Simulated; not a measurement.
# Au4Y6, LDA with spin-orbit coupling: a self-consistent calculation at fixed positions

Program: an electronic-structure code (development build), plane waves with its own PAW datasets. The cell is strained, with displaced atoms. It was generated, and needn't be a real material.

## Input

Lengths are in Å, energies in eV and positions fractional. Keys for the starting density, mixing and convergence are left out.

```yaml
crystal:
  lattice:
    - [8.233364, 0.045507, 0.062759]
    - [0.045507, 8.286617, 0.020193]
    - [0.030425, 0.009789, 3.939635]
  atoms:
    - { symbol: Au, position: [0.637695, 0.131371, 0.995043] }
    - { symbol: Au, position: [0.858771, 0.6295, 0.99179] }
    - { symbol: Au, position: [0.370203, 0.87331, 0.005841] }
    - { symbol: Au, position: [0.124021, 0.350095, 0.98914] }
    - { symbol: "Y", position: [0.001946, 0.990159, 0.0127] }
    - { symbol: "Y", position: [0.501128, 0.494883, 0.001941] }
    - { symbol: "Y", position: [0.15204, 0.660192, 0.529433] }
    - { symbol: "Y", position: [0.333059, 0.183171, 0.53896] }
    - { symbol: "Y", position: [0.832538, 0.326966, 0.502177] }
    - { symbol: "Y", position: [0.638907, 0.830961, 0.480427] }
kpoints:
  mp_grid: { grid: [3, 2, 5], shift: [0.0, 0.5, 0.0] }
magnetization:
  noncollinear: true
  spin_orbit: true
scf:
  occupations: { method: gaussian, width: 0.055 }
hamiltonian:
  pseudopotentials: { kind: paw_fr }
  xc: lda
basis:
  ecutwfc: 420
```

## Result

- Free energy: -74087.9619 eV per cell, -7408.7962 eV per atom (its zero depends on the PAW datasets)
- Energy extrapolated to zero smearing: -74087.9496 eV per cell
- Valence electrons: 142
- k-points at the start of the run: 15
- Spin: spinor wavefunctions, with every site's spin moment under 0.01 μB

Electrons near each atom are the smooth valence density's integral over a sphere (radii in Å: Au 1.40, Y 1.40). The spheres may overlap, only waves up to 11 Å⁻¹ are summed, and the values aren't ionic charges.

| Atom | Electrons |
|---|---|
| Au 1 | 17.86 |
| Au 2 | 17.85 |
| Au 3 | 17.86 |
| Au 4 | 17.89 |
| Y 5 | 8.78 |
| Y 6 | 8.80 |
| Y 7 | 8.76 |
| Y 8 | 8.81 |
| Y 9 | 8.79 |
| Y 10 | 8.79 |

Long-wave Fourier components of the smooth valence density, as its integral over the cell times exp(-iG·r), in electrons:

| h k l | d, Å | Re | Im |
|---|---|---|---|
| 0 1 0 | 8.286 | 0.79 | -2.31 |
| 1 0 0 | 8.232 | -0.52 | 1.36 |
| 1 1 0 | 5.872 | -22.2 | -3.44 |
| 1 -1 0 | 5.808 | -20.4 | 0.24 |
| 0 2 0 | 4.143 | -8.36 | 0.87 |
| 2 0 0 | 4.116 | -2.72 | -1.84 |
| 0 0 1 | 3.939 | 43.7 | 3.21 |
| 1 2 0 | 3.717 | 20.8 | 0.49 |
| 2 1 0 | 3.703 | -19.4 | 1.15 |
| 1 -2 0 | 3.685 | -24.2 | 3.31 |
| 2 -1 0 | 3.670 | 20.5 | -3.12 |
| 1 0 1 | 3.575 | 2.64 | 2.71 |
| 0 1 1 | 3.564 | 4.15 | -2.62 |
| 0 1 -1 | 3.551 | -0.04 | 1.19 |

This state isn't known to be the ground state.
